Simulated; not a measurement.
# Ag2Be4, PBE: a self-consistent calculation at fixed positions

Program: an electronic-structure code (development build), plane waves with its own PAW datasets. The cell is strained, with displaced atoms. It was generated, and needn't be a real material.

## Input

Lengths are in Å, energies in eV and positions fractional. Keys for the starting density, mixing and convergence are left out.

```yaml
crystal:
  lattice:
    - [0.019158, 3.161045, 3.26731]
    - [3.092244, 0.05919, 3.227279]
    - [3.173958, 3.202728, -0.022525]
  atoms:
    - { symbol: Ag, position: [0.06121, 0.928878, 0.020801] }
    - { symbol: Ag, position: [0.22866, 0.226607, 0.275723] }
    - { symbol: Be, position: [0.60053, 0.680999, 0.589787] }
    - { symbol: Be, position: [0.165086, 0.596489, 0.61543] }
    - { symbol: Be, position: [0.681989, 0.591155, 0.084881] }
    - { symbol: Be, position: [0.587687, 0.173959, 0.527829] }
kpoints:
  mp_grid: { grid: [5, 5, 5], shift: [0.5, 0.0, 0.5] }
magnetization:
  spin_polarized: false
scf:
  occupations: { method: fermi_dirac }
  lower_state_search: "off"
hamiltonian:
  pseudopotentials: { kind: paw }
  xc: pbe
basis:
  ecutwfc: 420
```

## Result

- Free energy: -15550.5595 eV per cell, -2591.7599 eV per atom (its zero depends on the PAW datasets)
- Energy extrapolated to zero smearing: -15550.5426 eV per cell
- Valence electrons: 46
- k-points at the start of the run: 63
- Spin: not polarised

Electrons near each atom are the smooth valence density's integral over a sphere (radii in Å: Ag 1.40, Be 1.31). The spheres may overlap, only waves up to 11 Å⁻¹ are summed, and the values aren't ionic charges.

| Atom | Electrons |
|---|---|
| Ag 1 | 18.42 |
| Ag 2 | 18.45 |
| Be 3 | 2.27 |
| Be 4 | 2.26 |
| Be 5 | 2.18 |
| Be 6 | 2.39 |

Long-wave Fourier components of the smooth valence density, as its integral over the cell times exp(-iG·r), in electrons:

| h k l | d, Å | Re | Im |
|---|---|---|---|
| 0 0 1 | 3.725 | 10.3 | -15.3 |
| 1 1 1 | 3.690 | 11.7 | 11.6 |
| 1 0 0 | 3.657 | 13.6 | -18.4 |
| 0 1 0 | 3.597 | 13.3 | -6.87 |
| 1 1 0 | 3.258 | 0.37 | -2.82 |
| 1 0 1 | 3.151 | -0.64 | -5.78 |
| 0 1 1 | 3.122 | -1.08 | 4.16 |
| 1 0 -1 | 2.277 | 18.9 | 0.49 |
| 2 1 1 | 2.272 | 18.2 | -1.69 |
| 0 1 -1 | 2.258 | 17.4 | 8.29 |
| 1 1 2 | 2.254 | 19.0 | -2.21 |
| 1 2 1 | 2.232 | 18.2 | 6.21 |
| 1 -1 0 | 2.183 | 15.6 | -7.01 |
| 1 1 -1 | 1.964 | 11.4 | -5.75 |

This state isn't known to be the ground state.
